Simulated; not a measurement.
# Cu4Si2, PBE0: a self-consistent calculation at fixed positions

Program: an electronic-structure code (development build), plane waves with its own PAW datasets. The cell is a known structure type with other elements put in, at an estimated volume. It was generated, and needn't be a real material.

## Input

Lengths are in Å, energies in eV and positions fractional. Keys for the starting density, mixing and convergence are left out.

```yaml
crystal:
  lattice:
    - [2.006164, 3.474776, 0.0]
    - [-2.006164, 3.474776, 0.0]
    - [0.0, 0.0, 4.889205]
  atoms:
    - { symbol: Cu, position: [0.3333, 0.3334, 0.25] }
    - { symbol: Cu, position: [0.6666, 0.6667, 0.75] }
    - { symbol: Cu, position: [0.0, 0.0, 0.0] }
    - { symbol: Cu, position: [0.0, 0.0, 0.5] }
    - { symbol: Si, position: [0.3333, 0.3334, 0.75] }
    - { symbol: Si, position: [0.6666, 0.6667, 0.25] }
kpoints:
  mp_grid: { grid: [3, 3, 2], shift: [0, 0, 0] }
magnetization:
  spin_polarized: false
scf:
  occupations: { method: fermi_dirac }
hamiltonian:
  pseudopotentials: { kind: paw }
  xc: pbe0
basis:
  ecutwfc: 420
```

## Result

The hybrid ran on the mesh above. Its free energy and density were then corrected to a 5×5×4 mesh, by adding the change that a PBE run showed between the two meshes.

- Free energy: -27768.9659 eV per cell, -4628.1610 eV per atom (its zero depends on the PAW datasets)
- Valence electrons: 84
- k-points at the start of the run: 8
- Spin: not polarised

Electrons near each atom are the smooth valence density's integral over a sphere (radii in Å: Cu 1.40, Si 1.40). The spheres may overlap, only waves up to 11 Å⁻¹ are summed, and the values aren't ionic charges.

| Atom | Electrons |
|---|---|
| Cu 1 | 19.21 |
| Cu 2 | 19.21 |
| Cu 3 | 18.98 |
| Cu 4 | 18.98 |
| Si 5 | 3.78 |
| Si 6 | 3.78 |

Long-wave Fourier components of the smooth valence density, as the integral over the cell of the density times exp(-iG·r), in electrons:

| h k l | d, Å | Re | Im |
|---|---|---|---|
| 0 1 0 | 3.475 | 14.0 | 0.01 |
| 1 0 0 | 3.475 | 14.0 | -0.01 |
| 1 1 0 | 3.475 | 14.0 | 0.00 |
| 0 1 1 | 2.832 | -23.1 | 0.01 |
| 0 1 -1 | 2.832 | 23.1 | -0.01 |
| 1 0 1 | 2.832 | -23.1 | -0.01 |
| 1 0 -1 | 2.832 | 23.1 | 0.01 |
| 1 1 1 | 2.832 | 23.1 | 0.00 |
| 1 1 -1 | 2.832 | -23.1 | 0.00 |
| 0 0 2 | 2.445 | -0.89 | 0.00 |
| 1 -1 0 | 2.006 | 45.6 | 0.01 |
| 1 2 0 | 2.006 | 45.6 | -0.01 |
| 2 1 0 | 2.006 | 45.6 | 0.01 |
| 0 1 2 | 1.999 | 34.2 | 0.00 |

This state isn't known to be the ground state.
